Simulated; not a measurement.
# Eu4Ga4Ge4, PBE: a self-consistent calculation at fixed positions

Program: an electronic-structure code (development build), plane waves with its own PAW datasets. The cell is a slab in vacuum. It was generated, and needn't be a real material.

## Input

Lengths are in Å, energies in eV and positions fractional. Keys for the starting density, mixing and convergence are left out.

```yaml
crystal:
  lattice:
    - [4.223484, 0.0, 0.0]
    - [0.327286, 17.90618, 0.0]
    - [0.0, 0.0, 20.01837799]
  atoms:
    - { symbol: Eu, position: [0.098562, 0.997231, 0.45117473] }
    - { symbol: Eu, position: [0.085031, 0.490211, 0.43111023] }
    - { symbol: Eu, position: [0.137995, 0.248189, 0.42460983] }
    - { symbol: Eu, position: [0.097026, 0.740659, 0.43870685] }
    - { symbol: Ga, position: [0.125064, 0.136083, 0.55406008] }
    - { symbol: Ga, position: [0.59345, 0.655042, 0.50054253] }
    - { symbol: Ga, position: [0.016293, 0.362173, 0.56740457] }
    - { symbol: Ga, position: [0.578678, 0.858158, 0.50202401] }
    - { symbol: Ge, position: [0.626662, 0.105963, 0.49117905] }
    - { symbol: Ge, position: [0.032031, 0.614742, 0.56406814] }
    - { symbol: Ge, position: [0.597085, 0.388385, 0.50477356] }
    - { symbol: Ge, position: [0.11421, 0.877636, 0.57539017] }
kpoints:
  mp_grid: { grid: [4, 1, 1], shift: [0.0, 0.5, 0.0] }
magnetization:
  spin_polarized: false
scf:
  occupations: { method: fermi_dirac }
  lower_state_search: "off"
hamiltonian:
  pseudopotentials: { kind: paw }
  xc: pbe
efield:
  axis: 3
  dipole_correction: true
basis:
  ecutwfc: 420
```

## Result

- Free energy: -67345.8748 eV per cell, -5612.1562 eV per atom (its zero depends on the PAW datasets)
- Energy extrapolated to zero smearing: -67343.9431 eV per cell
- Valence electrons: 176
- k-points at the start of the run: 3
- Spin: not polarised

Electrons near each atom are the smooth valence density's integral over a sphere (radii in Å: Eu 1.40, Ga 1.40, Ge 1.40). The spheres may overlap, only waves up to 11 Å⁻¹ are summed, and the values aren't ionic charges.

| Atom | Electrons |
|---|---|
| Eu 1 | 14.72 |
| Eu 2 | 14.67 |
| Eu 3 | 14.65 |
| Eu 4 | 14.72 |
| Ga 5 | 11.85 |
| Ga 6 | 12.04 |
| Ga 7 | 11.89 |
| Ga 8 | 11.93 |
| Ge 9 | 12.95 |
| Ge 10 | 12.67 |
| Ge 11 | 12.94 |
| Ge 12 | 12.64 |

Long-wave Fourier components of the smooth valence density, as its integral over the cell times exp(-iG·r), in electrons:

| h k l | d, Å | Re | Im |
|---|---|---|---|
| 0 0 1 | 20.018 | -164 | -4.55 |
| 0 1 0 | 17.906 | 0.06 | 1.69 |
| 0 1 1 | 13.346 | -3.60 | -0.82 |
| 0 1 -1 | 13.346 | 1.92 | -3.22 |
| 0 0 2 | 10.009 | 131 | 7.45 |
| 0 2 0 | 8.953 | -3.33 | 1.12 |
| 0 1 2 | 8.737 | 6.89 | 1.41 |
| 0 1 -2 | 8.737 | -1.19 | 4.17 |
| 0 2 1 | 8.173 | -0.33 | 0.74 |
| 0 2 -1 | 8.173 | 5.43 | -1.32 |
| 0 2 2 | 6.673 | 4.23 | -3.10 |
| 0 2 -2 | 6.673 | -5.31 | -0.50 |
| 0 0 3 | 6.673 | -86.9 | -8.21 |
| 0 1 3 | 6.253 | -8.41 | -3.52 |

This state isn't known to be the ground state.
